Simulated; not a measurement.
# Ge2Ag2La2, r2SCAN: a self-consistent calculation at fixed positions

Program: an electronic-structure code (development build), plane waves with its own PAW datasets. The cell matches entry 1509369 of the Crystallography Open Database, at 0.993 times its volume per atom.

## Input

Lengths are in Å, energies in eV and positions fractional. Keys for the starting density, mixing and convergence are left out.

```yaml
crystal:
  lattice:
    - [4.54869963, 0.0, 0.0]
    - [-2.27434981, 3.93928942, 0.0]
    - [0.0, 0.0, 7.87957665]
  atoms:
    - { symbol: Ge, position: [0.3333, 0.6667, 0.4582] }
    - { symbol: Ge, position: [0.6666, 0.3333, 0.9582] }
    - { symbol: Ag, position: [0.3333, 0.6667, 0.0014] }
    - { symbol: Ag, position: [0.6666, 0.3333, 0.5014] }
    - { symbol: La, position: [0.0, 0.0, 0.25] }
    - { symbol: La, position: [0.0, 0.0, 0.75] }
kpoints:
  mp_grid: { grid: [5, 5, 3], shift: [0.0, 0.0, 0.0] }
magnetization:
  spin_polarized: false
scf:
  occupations: { method: fermi_dirac }
  lower_state_search: "off"
hamiltonian:
  pseudopotentials: { kind: paw }
  xc: r2scan
basis:
  ecutwfc: 500
```

## Result

- Free energy: -36347.3082 eV per cell, -6057.8847 eV per atom (its zero depends on the PAW datasets)
- Energy extrapolated to zero smearing: -36347.2959 eV per cell
- Valence electrons: 88
- k-points at the start of the run: 24
- Spin: not polarised

Electrons near each atom are the smooth valence density's integral over a sphere (radii in Å: Ge 1.40, Ag 1.40, La 1.40). The spheres may overlap, only waves up to 11 Å⁻¹ are summed, and the values aren't ionic charges.

| Atom | Electrons |
|---|---|
| Ge 1 | 13.04 |
| Ge 2 | 13.04 |
| Ag 3 | 18.23 |
| Ag 4 | 18.23 |
| La 5 | 8.18 |
| La 6 | 8.18 |

Long-wave Fourier components of the smooth valence density, as the integral over the cell of the density times exp(-iG·r), in electrons:

| h k l | d, Å | Re | Im |
|---|---|---|---|
| 0 0 2 | 3.940 | 37.3 | 10.7 |
| 1 0 0 | 3.939 | -14.4 | -0.01 |
| 1 -1 0 | 3.939 | -14.4 | -0.01 |
| 0 1 0 | 3.939 | -14.4 | 0.00 |
| 1 0 1 | 3.523 | -5.05 | -6.51 |
| 1 0 -1 | 3.523 | 5.06 | -6.51 |
| 1 -1 1 | 3.523 | 5.05 | 6.51 |
| 1 -1 -1 | 3.523 | -5.06 | 6.51 |
| 0 1 1 | 3.523 | 5.06 | 6.51 |
| 0 1 -1 | 3.523 | -5.06 | 6.51 |
| 1 0 2 | 2.786 | -26.8 | -4.47 |
| 1 0 -2 | 2.786 | -26.8 | 4.46 |
| 1 -1 2 | 2.786 | -26.8 | -4.47 |
| 1 -1 -2 | 2.786 | -26.8 | 4.46 |

This state isn't known to be the ground state.
